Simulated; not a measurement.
# TeK2Cl6, r2SCAN: a self-consistent calculation at fixed positions

Program: an electronic-structure code (development build), plane waves with its own PAW datasets. The cell is strained, with displaced atoms. It was generated, and needn't be a real material.

## Input

Lengths are in Å, energies in eV and positions fractional. Keys for the starting density, mixing and convergence are left out.

```yaml
crystal:
  lattice:
    - [-0.308183, 6.988831, 0.081608]
    - [7.219591, -0.308183, -0.010479]
    - [3.463114, 3.282618, -5.121136]
  atoms:
    - { symbol: Te, position: [0.995561, 0.993713, 0.017934] }
    - { symbol: K, position: [0.24084, 0.750565, 0.494133] }
    - { symbol: K, position: [0.760089, 0.261785, 0.493652] }
    - { symbol: Cl, position: [0.245603, 0.247407, 0.503078] }
    - { symbol: Cl, position: [0.739636, 0.747098, 0.517816] }
    - { symbol: Cl, position: [0.245171, 0.248508, 0.002911] }
    - { symbol: Cl, position: [0.256075, 0.733741, 0.006933] }
    - { symbol: Cl, position: [0.745294, 0.753806, 0.992844] }
    - { symbol: Cl, position: [0.751967, 0.248596, 0.995864] }
kpoints:
  mp_grid: { grid: [3, 3, 4], shift: [0.0, 0.5, 0.5] }
magnetization:
  spin_polarized: false
scf:
  occupations: { method: gaussian, width: 0.0121 }
  lower_state_search: "off"
hamiltonian:
  pseudopotentials: { kind: paw }
  xc: r2scan
basis:
  ecutwfc: 500
```

## Result

- Free energy: -16593.4702 eV per cell, -1843.7189 eV per atom (its zero depends on the PAW datasets)
- Energy extrapolated to zero smearing: -16593.4702 eV per cell
- Valence electrons: 76
- k-points at the start of the run: 18
- Spin: not polarised

Electrons near each atom are the smooth valence density's integral over a sphere (radii in Å: Te 1.40, K 1.40, Cl 1.28). The spheres may overlap, only waves up to 11 Å⁻¹ are summed, and the values aren't ionic charges.

| Atom | Electrons |
|---|---|
| Te 1 | 13.84 |
| K 2 | 7.78 |
| K 3 | 7.78 |
| Cl 4 | 6.17 |
| Cl 5 | 6.18 |
| Cl 6 | 6.27 |
| Cl 7 | 6.16 |
| Cl 8 | 6.23 |
| Cl 9 | 6.17 |

Long-wave Fourier components of the smooth valence density, as its integral over the cell times exp(-iG·r), in electrons:

| h k l | d, Å | Re | Im |
|---|---|---|---|
| 0 1 1 | 5.907 | 12.9 | -0.82 |
| 0 1 0 | 5.899 | 12.4 | 0.56 |
| 1 0 0 | 5.835 | 13.8 | 0.34 |
| 1 0 1 | 5.713 | 11.0 | -1.08 |
| 1 -1 0 | 5.239 | 9.97 | 1.00 |
| 0 0 1 | 5.156 | 9.80 | -1.18 |
| 1 1 1 | 4.803 | 9.58 | -0.69 |
| 1 -1 -1 | 3.708 | 13.4 | 1.06 |
| 1 -1 1 | 3.642 | 13.2 | 1.09 |
| 0 2 1 | 3.599 | 13.3 | -1.96 |
| 1 1 0 | 3.541 | 13.1 | -0.26 |
| 1 1 2 | 3.489 | 12.9 | -0.97 |
| 2 0 1 | 3.484 | 13.0 | -0.12 |
| 1 -2 -1 | 3.169 | 9.59 | 0.50 |

This state isn't known to be the ground state.
